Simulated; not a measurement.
# Ni4ZrZnN, r2SCAN: a self-consistent calculation at fixed positions

Program: an electronic-structure code (development build), plane waves with its own PAW datasets. The cell is a crystal's, with a point defect. It was generated, and needn't be a real material.

## Input

Lengths are in Å, energies in eV and positions fractional. Keys for the starting density, mixing and convergence are left out.

```yaml
crystal:
  lattice:
    - [0.003793, 3.603372, 3.560247]
    - [3.606495, 0.011049, 3.552991]
    - [3.571033, 3.560653, 0.046512]
  atoms:
    - { symbol: Ni, position: [0.621252, 0.613321, 0.637834] }
    - { symbol: Ni, position: [0.130364, 0.625358, 0.628639] }
    - { symbol: Ni, position: [0.638729, 0.627476, 0.106209] }
    - { symbol: Ni, position: [0.615353, 0.125746, 0.621072] }
    - { symbol: Zr, position: [0.016092, 0.995658, 0.980659] }
    - { symbol: Zn, position: [0.243064, 0.23761, 0.265778] }
    - { symbol: "N", position: [0.340726, 0.433871, 0.36194] }
kpoints:
  mp_grid: { grid: [4, 5, 5], shift: [0.5, 0.0, 0.0] }
magnetization:
  spin_polarized: false
scf:
  occupations: { method: fermi_dirac }
  lower_state_search: "off"
hamiltonian:
  pseudopotentials: { kind: paw }
  xc: r2scan
total_charge: 2
basis:
  ecutwfc: 500
```

## Result

- Free energy: -31315.4119 eV per cell, -4473.6303 eV per atom (its zero depends on the PAW datasets)
- Energy extrapolated to zero smearing: -31315.3006 eV per cell
- Valence electrons: 99
- k-points at the start of the run: 50
- Spin: not polarised

Electrons near each atom are the smooth valence density's integral over a sphere (radii in Å: Ni 1.38, Zr 1.40, Zn 1.40, N 1.02). The spheres may overlap, only waves up to 11 Å⁻¹ are summed, and the values aren't ionic charges.

| Atom | Electrons |
|---|---|
| Ni 1 | 17.42 |
| Ni 2 | 18.29 |
| Ni 3 | 18.02 |
| Ni 4 | 17.73 |
| Zr 5 | 9.46 |
| Zn 6 | 11.83 |
| N 7 | 5.34 |

Long-wave Fourier components of the smooth valence density, as its integral over the cell times exp(-iG·r), in electrons:

| h k l | d, Å | Re | Im |
|---|---|---|---|
| 1 1 1 | 4.141 | -11.3 | -14.8 |
| 1 0 0 | 4.134 | -16.0 | 7.46 |
| 0 1 0 | 4.123 | -17.4 | 9.97 |
| 0 0 1 | 4.069 | -15.4 | 12.1 |
| 0 1 1 | 3.587 | -3.60 | 4.76 |
| 1 0 1 | 3.576 | -2.62 | 4.21 |
| 1 1 0 | 3.533 | -2.08 | 2.14 |
| 1 -1 0 | 2.544 | 14.6 | -1.15 |
| 2 1 1 | 2.533 | 9.22 | 1.33 |
| 1 2 1 | 2.531 | 9.57 | -0.44 |
| 1 1 2 | 2.521 | 9.22 | -0.43 |
| 1 0 -1 | 2.503 | 14.9 | 4.82 |
| 0 1 -1 | 2.494 | 14.4 | 3.77 |
| 0 2 1 | 2.168 | 19.6 | 20.6 |

This state isn't known to be the ground state.
